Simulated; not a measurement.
# K2Cl2, a composed functional: a self-consistent calculation at fixed positions

Program: an electronic-structure code (development build), plane waves with its own PAW datasets. The cell is strained, with displaced atoms. It was generated, and needn't be a real material.

## Input

Lengths are in Å, energies in eV and positions fractional. Keys for the starting density, mixing and convergence are left out.

```yaml
crystal:
  lattice:
    - [-3.299729, 0.010968, 3.311025]
    - [3.297702, 0.00321, 3.308998]
    - [-0.007758, 6.60834, 0.014178]
  atoms:
    - { symbol: K, position: [0.993216, 0.028472, 0.995779] }
    - { symbol: K, position: [0.475253, 0.44169, 0.50714] }
    - { symbol: Cl, position: [0.051995, 0.044355, 0.496593] }
    - { symbol: Cl, position: [0.456982, 0.544185, 0.989843] }
kpoints:
  mp_grid: { grid: [4, 4, 3], shift: [0.0, 0.5, 0.5] }
magnetization:
  spin_polarized: false
scf:
  occupations: { method: fermi_dirac, width: 0.1128 }
  lower_state_search: "off"
hamiltonian:
  pseudopotentials: { kind: paw }
  xc: { exchange: { slater: 0.41, b88: 0.59 }, correlation: lyp }
basis:
  ecutwfc: 420
```

## Result

- Free energy: -5162.1734 eV per cell, -1290.5434 eV per atom (its zero depends on the PAW datasets)
- Energy extrapolated to zero smearing: -5162.1734 eV per cell
- Valence electrons: 32
- k-points at the start of the run: 24
- Spin: not polarised

Electrons near each atom are the smooth valence density's integral over a sphere (radii in Å: K 1.40, Cl 1.28). The spheres may overlap, only waves up to 11 Å⁻¹ are summed, and the values aren't ionic charges.

| Atom | Electrons |
|---|---|
| K 1 | 7.79 |
| K 2 | 7.83 |
| Cl 3 | 6.19 |
| Cl 4 | 6.16 |

Long-wave Fourier components of the smooth valence density, as its integral over the cell times exp(-iG·r), in electrons:

| h k l | d, Å | Re | Im |
|---|---|---|---|
| 0 0 1 | 6.608 | -0.01 | 0.81 |
| 1 0 0 | 4.674 | -0.02 | -3.99 |
| 0 1 0 | 4.672 | 0.32 | -3.62 |
| 1 0 1 | 3.825 | 3.11 | 0.96 |
| 0 1 1 | 3.817 | 2.56 | 3.20 |
| 0 1 -1 | 3.812 | 2.54 | 4.16 |
| 1 0 -1 | 3.808 | 2.95 | 1.94 |
| 1 1 0 | 3.310 | 17.6 | -0.37 |
| 0 0 2 | 3.304 | 19.0 | 0.49 |
| 1 -1 0 | 3.299 | 18.2 | 1.97 |
| 1 1 1 | 2.965 | 1.09 | -0.70 |
| 1 1 -1 | 2.954 | 1.35 | -1.68 |
| 1 -1 1 | 2.954 | -0.63 | 4.56 |
| 1 -1 -1 | 2.949 | -0.43 | 3.62 |

This state isn't known to be the ground state.
